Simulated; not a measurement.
# O3TiLa, PBE with spin-orbit coupling: a self-consistent calculation at fixed positions

Program: an electronic-structure code (development build), plane waves with its own PAW datasets. The cell is strained, with displaced atoms. It was generated, and needn't be a real material.

## Input

Lengths are in Å, energies in eV and positions fractional. Keys for the starting density, mixing and convergence are left out.

```yaml
crystal:
  lattice:
    - [3.912547, 0.038639, 0.001525]
    - [0.038639, 3.945091, 0.020207]
    - [0.001525, 0.020207, 3.903681]
  atoms:
    - { symbol: O, position: [0.494128, 0.514065, 0.001985] }
    - { symbol: O, position: [0.987076, 0.566843, 0.540262] }
    - { symbol: O, position: [0.534385, 0.974805, 0.525774] }
    - { symbol: Ti, position: [0.527269, 0.510694, 0.489493], spin: 1, spin_axis: [0.00039, 0.00518, 0.99999] }
    - { symbol: La, position: [0.9843, 0.994204, 0.993317] }
kpoints:
  mp_grid: { grid: [5, 5, 5], shift: [0.0, 0.5, 0.5] }
magnetization:
  noncollinear: true
  spin_orbit: true
scf:
  occupations: { method: fermi_dirac }
hamiltonian:
  pseudopotentials: { kind: paw_fr }
  xc: pbe
basis:
  ecutwfc: 420
```

## Result

- Free energy: -10465.1382 eV per cell, -2093.0276 eV per atom (its zero depends on the PAW datasets)
- Energy extrapolated to zero smearing: -10465.1010 eV per cell
- Valence electrons: 41
- k-points at the start of the run: 125
- Spin: spinor wavefunctions, with every site's spin moment under 0.01 μB

Electrons near each atom are the smooth valence density's integral over a sphere (radii in Å: O 0.95, Ti 1.40, La 1.40). The spheres may overlap, only waves up to 11 Å⁻¹ are summed, and the values aren't ionic charges.

| Atom | Electrons |
|---|---|
| O 1 | 5.75 |
| O 2 | 5.78 |
| O 3 | 5.76 |
| Ti 4 | 12.38 |
| La 5 | 8.20 |

Long-wave Fourier components of the smooth valence density, as the integral over the cell of the density times exp(-iG·r), in electrons:

| h k l | d, Å | Re | Im |
|---|---|---|---|
| 0 1 0 | 3.944 | -7.56 | 4.18 |
| 1 0 0 | 3.912 | -7.79 | 3.40 |
| 0 0 1 | 3.904 | -7.76 | 1.73 |
| 1 1 0 | 2.805 | 6.20 | 0.32 |
| 0 1 1 | 2.789 | 5.20 | -1.97 |
| 1 0 1 | 2.764 | 5.72 | -1.17 |
| 1 0 -1 | 2.762 | 6.05 | -3.27 |
| 0 1 -1 | 2.760 | 6.10 | -2.67 |
| 1 -1 0 | 2.751 | 6.71 | -0.45 |
| 1 1 1 | 2.287 | 6.72 | -1.66 |
| 1 1 -1 | 2.270 | 7.52 | 1.85 |
| 1 -1 -1 | 2.256 | 6.23 | 3.18 |
| 1 -1 1 | 2.241 | 6.52 | -0.11 |
| 0 2 0 | 1.972 | 13.8 | -2.35 |

This state isn't known to be the ground state.
